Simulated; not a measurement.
# PdCoO2, PBE0: a self-consistent calculation at fixed positions

Program: an electronic-structure code (development build), plane waves with its own PAW datasets. The cell matches entry 4515175 of the Crystallography Open Database, at 1.045 times its volume per atom.

## Input

Lengths are in Å, energies in eV and positions fractional. Keys for the starting density, mixing and convergence are left out.

```yaml
crystal:
  lattice:
    - [1.443327, 2.499914, 0.0]
    - [-1.443327, 2.499914, 0.0]
    - [0.0, -1.666609, 6.047262]
  atoms:
    - { symbol: Pd, position: [0.0, 0.0, 0.0], spin: 1.0 }
    - { symbol: Co, position: [0.5, 0.5, 0.5], spin: 3.0 }
    - { symbol: O, position: [0.11215, 0.11215, 0.33645], spin: 0.0 }
    - { symbol: O, position: [0.88785, 0.88785, 0.66355], spin: 0.0 }
kpoints:
  mp_grid: { grid: [7, 7, 3], shift: [0, 0, 0] }
magnetization:
  spin_polarized: true
scf:
  occupations: { method: fermi_dirac, width: 0.0376 }
hamiltonian:
  pseudopotentials: { kind: paw }
  xc: pbe0
basis:
  ecutwfc: 420
```

## Result

- Free energy: -13232.5707 eV per cell, -3308.1427 eV per atom (its zero depends on the PAW datasets)
- Energy extrapolated to zero smearing: -13232.5705 eV per cell
- Valence electrons: 47
- k-points at the start of the run: 44
- Spin: collinear
- Total spin moment of the cell: about 0.2 μB

Electrons near each atom are the smooth valence density's integral over a sphere (radii in Å: Pd 1.40, Co 1.39, O 0.95). The spheres may overlap, only waves up to 11 Å⁻¹ are summed, and the values aren't ionic charges. The spin moments are the program's own, from other spheres that don't overlap.

| Atom | Electrons | Spin moment, μB |
|---|---|---|
| Pd 1 | 17.28 | 0.17 |
| Co 2 | 17.57 | 0.00 |
| O 3 | 5.73 | 0.01 |
| O 4 | 5.73 | 0.01 |

Long-wave Fourier components of the smooth valence density, as its integral over the cell times exp(-iG·r), in electrons:

| h k l | d, Å | Re | Im |
|---|---|---|---|
| 0 0 1 | 6.047 | -5.28 | 0.00 |
| 0 0 2 | 3.024 | 20.1 | 0.00 |
| 0 1 0 | 2.477 | 4.32 | 0.00 |
| 1 0 0 | 2.477 | 4.31 | 0.00 |
| 1 1 -1 | 2.477 | 4.31 | 0.00 |
| 0 1 -1 | 2.410 | 21.6 | 0.00 |
| 1 0 -1 | 2.410 | 21.5 | 0.00 |
| 1 1 0 | 2.410 | 21.6 | 0.00 |
| 0 1 1 | 2.189 | 12.3 | 0.00 |
| 1 0 1 | 2.189 | 12.3 | 0.00 |
| 1 1 -2 | 2.189 | 12.3 | 0.00 |
| 0 1 -2 | 2.059 | -7.79 | 0.00 |
| 1 0 -2 | 2.059 | -7.79 | 0.00 |
| 1 1 1 | 2.059 | -7.79 | 0.00 |

This state isn't known to be the ground state. A hybrid can settle in a wrong state on a partly filled d or f shell, so these values are doubtful.
